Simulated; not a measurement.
# K2As2Sn2, PBEsol: a self-consistent calculation at fixed positions

Program: an electronic-structure code (development build), plane waves with its own PAW datasets. The cell is a known structure type with other elements put in, then strained and with its atoms displaced. It was generated, and needn't be a real material.

## Input

Lengths are in Å, energies in eV and positions fractional. Keys for the starting density, mixing and convergence are left out.

```yaml
crystal:
  lattice:
    - [4.092125, 0.061749, -0.004036]
    - [-1.992586, 3.506024, 0.032153]
    - [-0.012635, 0.108929, 12.476415]
  atoms:
    - { symbol: K, position: [0.331067, 0.581179, 0.990246] }
    - { symbol: K, position: [0.662149, 0.315689, 0.50426] }
    - { symbol: As, position: [0.30442, 0.680534, 0.685925] }
    - { symbol: As, position: [0.683843, 0.33087, 0.189508] }
    - { symbol: Sn, position: [0.997517, 0.014237, 0.25341] }
    - { symbol: Sn, position: [0.073079, 0.066118, 0.771568] }
kpoints:
  mp_grid: { grid: [5, 5, 2], shift: [0.5, 0.5, 0.0] }
magnetization:
  spin_polarized: false
scf:
  occupations: { method: fermi_dirac }
  lower_state_search: "off"
hamiltonian:
  pseudopotentials: { kind: paw }
  xc: pbesol
basis:
  ecutwfc: 420
```

## Result

- Free energy: -24557.9177 eV per cell, -4092.9863 eV per atom (its zero depends on the PAW datasets)
- Energy extrapolated to zero smearing: -24557.8977 eV per cell
- Valence electrons: 76
- k-points at the start of the run: 26
- Spin: not polarised

Electrons near each atom are the smooth valence density's integral over a sphere (radii in Å: K 1.40, As 1.40, Sn 1.40). The spheres may overlap, only waves up to 11 Å⁻¹ are summed, and the values aren't ionic charges.

| Atom | Electrons |
|---|---|
| K 1 | 7.86 |
| K 2 | 7.85 |
| As 3 | 14.28 |
| As 4 | 14.35 |
| Sn 5 | 12.49 |
| Sn 6 | 12.42 |

Long-wave Fourier components of the smooth valence density, as the integral over the cell of the density times exp(-iG·r), in electrons:

| h k l | d, Å | Re | Im |
|---|---|---|---|
| 0 0 1 | 12.475 | 1.21 | 0.51 |
| 0 0 2 | 6.237 | -27.8 | -14.7 |
| 0 0 3 | 4.158 | -3.09 | 3.22 |
| 1 0 0 | 3.588 | 3.67 | -4.40 |
| 0 1 0 | 3.535 | 0.34 | -6.63 |
| 1 -1 0 | 3.495 | 0.56 | 0.50 |
| 1 0 1 | 3.454 | 24.1 | -2.99 |
| 1 0 -1 | 3.442 | -22.3 | -1.89 |
| 0 1 1 | 3.417 | -17.2 | -0.60 |
| 0 1 -1 | 3.386 | 13.4 | 0.36 |
| 1 -1 -1 | 3.375 | 18.9 | 4.97 |
| 1 -1 1 | 3.357 | -9.28 | 2.60 |
| 1 0 2 | 3.119 | -14.2 | 11.1 |
| 0 0 4 | 3.119 | 25.5 | 16.0 |

This state isn't known to be the ground state.
